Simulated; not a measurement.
# O4ClBi2Si, a composed functional: a self-consistent calculation at fixed positions

Program: an electronic-structure code (development build), plane waves with its own PAW datasets. The cell is a known structure type with other elements put in, then strained and with its atoms displaced. It was generated, and needn't be a real material.

## Input

Lengths are in Å, energies in eV and positions fractional. Keys for the starting density, mixing and convergence are left out.

```yaml
crystal:
  lattice:
    - [3.603307, -0.009357, -0.013853]
    - [-0.009357, 3.638251, -0.005012]
    - [-0.031953, -0.011562, 8.435727]
  atoms:
    - { symbol: O, position: [0.497116, 0.015724, 0.835996] }
    - { symbol: O, position: [0.002475, 0.507477, 0.839323] }
    - { symbol: O, position: [0.501711, 0.991418, 0.156173] }
    - { symbol: O, position: [0.988093, 0.504906, 0.161656] }
    - { symbol: Cl, position: [0.988105, 0.010918, 0.493438] }
    - { symbol: Bi, position: [0.511386, 0.494493, 0.722438] }
    - { symbol: Bi, position: [0.512379, 0.511694, 0.289344] }
    - { symbol: Si, position: [0.00058, 0.989319, 0.993063] }
kpoints:
  mp_grid: { grid: [5, 5, 2], shift: [0.0, 0.0, 0.0] }
magnetization:
  spin_polarized: false
scf:
  occupations: { method: fermi_dirac, width: 0.146 }
  lower_state_search: "off"
hamiltonian:
  pseudopotentials: { kind: paw }
  xc:
    exchange: { pbe: { weight: 1.0, kappa: 1.078, mu: 0.1929 } }
    correlation: lda
basis:
  ecutwfc: 420
```

## Result

- Free energy: -28940.5947 eV per cell, -3617.5743 eV per atom (its zero depends on the PAW datasets)
- Energy extrapolated to zero smearing: -28940.5145 eV per cell
- Valence electrons: 65
- k-points at the start of the run: 26
- Spin: not polarised

Electrons near each atom are the smooth valence density's integral over a sphere (radii in Å: O 0.95, Cl 1.28, Bi 1.40, Si 1.40). The spheres may overlap, only waves up to 11 Å⁻¹ are summed, and the values aren't ionic charges.

| Atom | Electrons |
|---|---|
| O 1 | 5.84 |
| O 2 | 5.84 |
| O 3 | 5.76 |
| O 4 | 5.79 |
| Cl 5 | 6.34 |
| Bi 6 | 13.26 |
| Bi 7 | 13.07 |
| Si 8 | 2.96 |

Long-wave Fourier components of the smooth valence density, as its integral over the cell times exp(-iG·r), in electrons:

| h k l | d, Å | Re | Im |
|---|---|---|---|
| 0 0 1 | 8.435 | 3.56 | 0.18 |
| 0 0 2 | 4.218 | -21.0 | 1.71 |
| 0 1 0 | 3.638 | -12.8 | 0.31 |
| 1 0 0 | 3.603 | -12.7 | 1.94 |
| 0 1 -1 | 3.344 | -0.42 | 0.46 |
| 0 1 1 | 3.337 | 2.44 | 0.20 |
| 1 0 -1 | 3.323 | 0.38 | -0.03 |
| 1 0 1 | 3.304 | 1.43 | -0.83 |
| 0 0 3 | 2.812 | -11.0 | -1.86 |
| 0 1 -2 | 2.759 | 16.8 | 0.37 |
| 0 1 2 | 2.751 | 17.2 | -1.29 |
| 1 0 -2 | 2.750 | 16.3 | -0.39 |
| 1 0 2 | 2.729 | 16.9 | -1.22 |
| 1 -1 0 | 2.567 | 0.28 | -1.11 |

This state isn't known to be the ground state.
